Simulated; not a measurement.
# V, a composed functional: a self-consistent calculation at fixed positions

Program: an electronic-structure code (development build), plane waves with its own PAW datasets. The system is an isolated atom, molecule or cluster in a periodic box.

## Input

Lengths are in Å, energies in eV and positions fractional. Keys for the starting density, mixing and convergence are left out.

```yaml
crystal:
  lattice:
    - [7.683801, 0.0, 0.0]
    - [0.0, 7.683801, 0.0]
    - [0.0, 0.0, 7.683801]
  atoms:
    - { symbol: V, position: [0.5, 0.5, 0.5], spin: 3.0 }
kpoints:
  mp_grid: { grid: [1, 1, 1], shift: [0, 0, 0] }
magnetization:
  spin_polarized: true
scf:
  occupations: { method: gaussian, width: 0.0334 }
hamiltonian:
  pseudopotentials: { kind: paw }
  xc:
    exchange: pbe
    correlation: pbe
    exx: { coeff: 0.207, omega: 0.275 }
basis:
  ecutwfc: 420
```

## Result

- Free energy: -2907.3669 eV per cell, -2907.3669 eV per atom (its zero depends on the PAW datasets)
- Energy extrapolated to zero smearing: -2907.3669 eV per cell
- Valence electrons: 13
- k-points at the start of the run: 1
- Spin: collinear
- Total spin moment of the cell: about 5.0 μB

Electrons near each atom are the smooth valence density's integral over a sphere (radii in Å: V 1.40). The spheres may overlap, only waves up to 11 Å⁻¹ are summed, and the values aren't ionic charges. The spin moments are the program's own, from other spheres that don't overlap.

| Atom | Electrons | Spin moment, μB |
|---|---|---|
| V 1 | 11.70 | 4.93 |

Long-wave Fourier components of the smooth valence density, as its integral over the cell times exp(-iG·r), in electrons:

| h k l | d, Å | Re | Im |
|---|---|---|---|
| 0 0 1 | 7.684 | -11.9 | 0.00 |
| 0 1 0 | 7.684 | -11.9 | 0.00 |
| 1 0 0 | 7.684 | -11.9 | 0.00 |
| 0 1 1 | 5.433 | 11.0 | 0.00 |
| 0 1 -1 | 5.433 | 11.1 | 0.00 |
| 1 0 1 | 5.433 | 11.0 | 0.00 |
| 1 0 -1 | 5.433 | 11.1 | 0.00 |
| 1 1 0 | 5.433 | 11.1 | 0.00 |
| 1 -1 0 | 5.433 | 11.0 | 0.00 |
| 1 1 1 | 4.436 | -10.3 | 0.00 |
| 1 1 -1 | 4.436 | -10.5 | 0.00 |
| 1 -1 1 | 4.436 | -10.3 | 0.00 |
| 1 -1 -1 | 4.436 | -10.3 | 0.00 |
| 0 0 2 | 3.842 | 9.79 | 0.00 |

This state isn't known to be the ground state.
